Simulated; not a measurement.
# Zr4Cu2, HSE06: a self-consistent calculation at fixed positions

Program: an electronic-structure code (development build), plane waves with its own PAW datasets. The cell is strained, with displaced atoms. It was generated, and needn't be a real material.

## Input

Lengths are in Å, energies in eV and positions fractional. Keys for the starting density, mixing and convergence are left out.

```yaml
crystal:
  lattice:
    - [0.037143, 0.040987, 3.586184]
    - [5.525999, -4.014842, 1.805936]
    - [3.592608, 4.151089, -1.708871]
  atoms:
    - { symbol: Zr, position: [0.227087, 0.862419, 0.31862] }
    - { symbol: Zr, position: [0.824889, 0.176414, 0.702312] }
    - { symbol: Zr, position: [0.153458, 0.565253, 0.800723] }
    - { symbol: Zr, position: [0.854021, 0.425446, 0.20561] }
    - { symbol: Cu, position: [0.525883, 0.847096, 0.937977] }
    - { symbol: Cu, position: [0.47719, 0.129025, 0.107165] }
kpoints:
  mp_grid: { grid: [4, 2, 2], shift: [0, 0, 0] }
magnetization:
  spin_polarized: false
scf:
  occupations: { method: fermi_dirac, width: 0.0522 }
hamiltonian:
  pseudopotentials: { kind: paw }
  xc: hse06
basis:
  ecutwfc: 420
```

## Result

The hybrid ran on the mesh above. Its free energy and density were then corrected to a 5×3×4 mesh, by adding the change that a PBE run showed between the two meshes.

- Free energy: -29991.0182 eV per cell, -4998.5030 eV per atom (its zero depends on the PAW datasets)
- Valence electrons: 86
- k-points at the start of the run: 12
- Spin: not polarised

Electrons near each atom are the smooth valence density's integral over a sphere (radii in Å: Zr 1.40, Cu 1.40). The spheres may overlap, only waves up to 11 Å⁻¹ are summed, and the values aren't ionic charges.

| Atom | Electrons |
|---|---|
| Zr 1 | 9.73 |
| Zr 2 | 9.73 |
| Zr 3 | 9.90 |
| Zr 4 | 9.86 |
| Cu 5 | 18.80 |
| Cu 6 | 18.86 |

Long-wave Fourier components of the smooth valence density, as its integral over the cell times exp(-iG·r), in electrons:

| h k l | d, Å | Re | Im |
|---|---|---|---|
| 0 1 0 | 6.805 | 15.3 | -0.24 |
| 0 0 1 | 5.497 | 28.6 | -3.91 |
| 0 1 1 | 4.457 | 3.39 | -2.28 |
| 0 1 -1 | 4.116 | 16.8 | 7.65 |
| 0 2 0 | 3.402 | -2.55 | 0.89 |
| 1 1 0 | 3.356 | -13.1 | -5.09 |
| 1 0 0 | 3.314 | -18.6 | -0.56 |
| 1 0 -1 | 3.297 | -21.1 | -4.09 |
| 1 1 -1 | 3.260 | -18.8 | -5.61 |
| 0 2 1 | 3.004 | 2.19 | -3.29 |
| 0 2 -1 | 2.794 | -4.44 | 3.57 |
| 1 2 0 | 2.776 | 6.02 | -3.05 |
| 0 0 2 | 2.749 | -3.16 | -2.49 |
| 1 -1 -1 | 2.741 | 11.8 | 0.15 |

This state isn't known to be the ground state.
